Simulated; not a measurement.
# Y4Te4, a composed functional: a self-consistent calculation at fixed positions

Program: an electronic-structure code (development build), plane waves with its own PAW datasets. The cell is strained, with displaced atoms. It was generated, and needn't be a real material.

## Input

Lengths are in Å, energies in eV and positions fractional. Keys for the starting density, mixing and convergence are left out.

```yaml
crystal:
  lattice:
    - [-2.989844, 0.094903, 2.943885]
    - [3.14892, -6.120768, 2.913155]
    - [2.975283, 6.136937, 3.119129]
  atoms:
    - { symbol: "Y", position: [0.036728, 0.219239, 0.755557] }
    - { symbol: "Y", position: [0.974207, 0.752396, 0.260159] }
    - { symbol: "Y", position: [0.47004, 0.270573, 0.246597] }
    - { symbol: "Y", position: [0.488934, 0.758223, 0.745556] }
    - { symbol: Te, position: [0.055746, 0.987512, 0.015678] }
    - { symbol: Te, position: [0.01025, 0.510221, 0.528498] }
    - { symbol: Te, position: [0.526545, 0.980879, 0.495453] }
    - { symbol: Te, position: [0.474361, 0.526129, 0.021068] }
kpoints:
  mp_grid: { grid: [4, 3, 3], shift: [0.5, 0.0, 0.0] }
magnetization:
  spin_polarized: false
scf:
  occupations: { method: gaussian, width: 0.0126 }
  lower_state_search: "off"
hamiltonian:
  pseudopotentials: { kind: paw }
  xc: { exchange: r2scan, correlation: pbesol }
basis:
  ecutwfc: 500
```

## Result

- Free energy: -43495.1676 eV per cell, -5436.8960 eV per atom (its zero depends on the PAW datasets)
- Energy extrapolated to zero smearing: -43495.1673 eV per cell
- Valence electrons: 108
- k-points at the start of the run: 18
- Spin: not polarised

Electrons near each atom are the smooth valence density's integral over a sphere (radii in Å: Y 1.40, Te 1.40). The spheres may overlap, only waves up to 11 Å⁻¹ are summed, and the values aren't ionic charges.

| Atom | Electrons |
|---|---|
| Y 1 | 8.86 |
| Y 2 | 9.01 |
| Y 3 | 8.89 |
| Y 4 | 8.99 |
| Te 5 | 14.42 |
| Te 6 | 14.38 |
| Te 7 | 14.43 |
| Te 8 | 14.39 |

Long-wave Fourier components of the smooth valence density, as its integral over the cell times exp(-iG·r), in electrons:

| h k l | d, Å | Re | Im |
|---|---|---|---|
| 0 0 1 | 7.050 | -0.29 | -1.14 |
| 0 1 0 | 7.022 | 1.30 | 6.38 |
| 0 1 -1 | 6.124 | -0.14 | -1.31 |
| 0 1 1 | 4.298 | 0.23 | 0.13 |
| 1 0 0 | 4.192 | -0.57 | -7.18 |
| 0 1 -2 | 3.694 | -0.47 | -0.95 |
| 0 2 -1 | 3.682 | -3.71 | -2.63 |
| 1 -1 0 | 3.662 | 3.96 | 1.86 |
| 1 0 1 | 3.624 | 0.74 | -4.36 |
| 1 0 -1 | 3.583 | -1.90 | -9.10 |
| 1 1 0 | 3.541 | -1.71 | -1.13 |
| 1 -1 1 | 3.534 | 17.2 | -9.06 |
| 0 0 2 | 3.525 | 17.1 | -7.53 |
| 0 2 0 | 3.511 | 17.8 | -0.54 |

This state isn't known to be the ground state.
